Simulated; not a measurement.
# S7P2Tl2, PBE with spin-orbit coupling: a self-consistent calculation at fixed positions

Program: an electronic-structure code (development build), plane waves with its own PAW datasets. The cell is a known structure type with other elements put in, at an estimated volume. It was generated, and needn't be a real material.

## Input

Lengths are in Å, energies in eV and positions fractional. Keys for the starting density, mixing and convergence are left out.

```yaml
crystal:
  lattice:
    - [0.0, 5.843563, 0.0]
    - [5.458973, -2.921781, 0.0]
    - [1.949415, 0.0, -7.918694]
  atoms:
    - { symbol: S, position: [0.7886, 0.0526, 0.7638] }
    - { symbol: S, position: [0.736, 0.9474, 0.2362] }
    - { symbol: S, position: [0.6253, 0.5186, 0.6437] }
    - { symbol: S, position: [0.1067, 0.4814, 0.3563] }
    - { symbol: P, position: [0.9208, 0.8262, 0.7056] }
    - { symbol: P, position: [0.0946, 0.1738, 0.2944] }
    - { symbol: Tl, position: [0.2092, 0.4184, 0.8025] }
    - { symbol: Tl, position: [0.7908, 0.5816, 0.1975] }
    - { symbol: S, position: [0.1217, 0.7466, 0.8926] }
    - { symbol: S, position: [0.3751, 0.2534, 0.1074] }
    - { symbol: S, position: [0.2188, 0.0, 0.5] }
kpoints:
  mp_grid: { grid: [4, 4, 3], shift: [0.0, 0.0, 0.5] }
magnetization:
  noncollinear: true
  spin_orbit: true
scf:
  occupations: { method: fermi_dirac }
hamiltonian:
  pseudopotentials: { kind: paw_fr }
  xc: pbe
basis:
  ecutwfc: 420
```

## Result

- Free energy: -30785.9906 eV per cell, -2798.7264 eV per atom (its zero depends on the PAW datasets)
- Energy extrapolated to zero smearing: -30785.9154 eV per cell
- Valence electrons: 78
- k-points at the start of the run: 17
- Spin: spinor wavefunctions, with every site's spin moment under 0.01 μB

Electrons near each atom are the smooth valence density's integral over a sphere (radii in Å: S 1.32, P 1.39, Tl 1.40). The spheres may overlap, only waves up to 11 Å⁻¹ are summed, and the values aren't ionic charges.

| Atom | Electrons |
|---|---|
| S 1 | 5.45 |
| S 2 | 5.45 |
| S 3 | 5.45 |
| S 4 | 5.45 |
| P 5 | 5.58 |
| P 6 | 5.58 |
| Tl 7 | 11.40 |
| Tl 8 | 11.40 |
| S 9 | 5.45 |
| S 10 | 5.45 |
| S 11 | 5.51 |

Long-wave Fourier components of the smooth valence density, as its integral over the cell times exp(-iG·r), in electrons:

| h k l | d, Å | Re | Im |
|---|---|---|---|
| 0 0 1 | 7.919 | 2.51 | 0.00 |
| 0 1 0 | 5.301 | -10.8 | 0.00 |
| 1 0 0 | 5.118 | 12.8 | -1.57 |
| 1 -1 0 | 5.118 | 12.8 | -1.57 |
| 0 1 1 | 4.991 | -4.58 | 0.00 |
| 1 0 1 | 4.544 | 9.37 | 0.33 |
| 1 -1 -1 | 4.544 | 9.37 | 0.33 |
| 1 -1 1 | 4.088 | -10.3 | -0.31 |
| 1 0 -1 | 4.088 | -10.3 | -0.31 |
| 0 1 -1 | 3.986 | -4.90 | 0.00 |
| 0 0 2 | 3.959 | -22.0 | 0.00 |
| 0 1 2 | 3.613 | 9.64 | 0.00 |
| 1 0 2 | 3.323 | 8.21 | -0.89 |
| 1 -1 -2 | 3.323 | 8.21 | -0.89 |

This state isn't known to be the ground state.
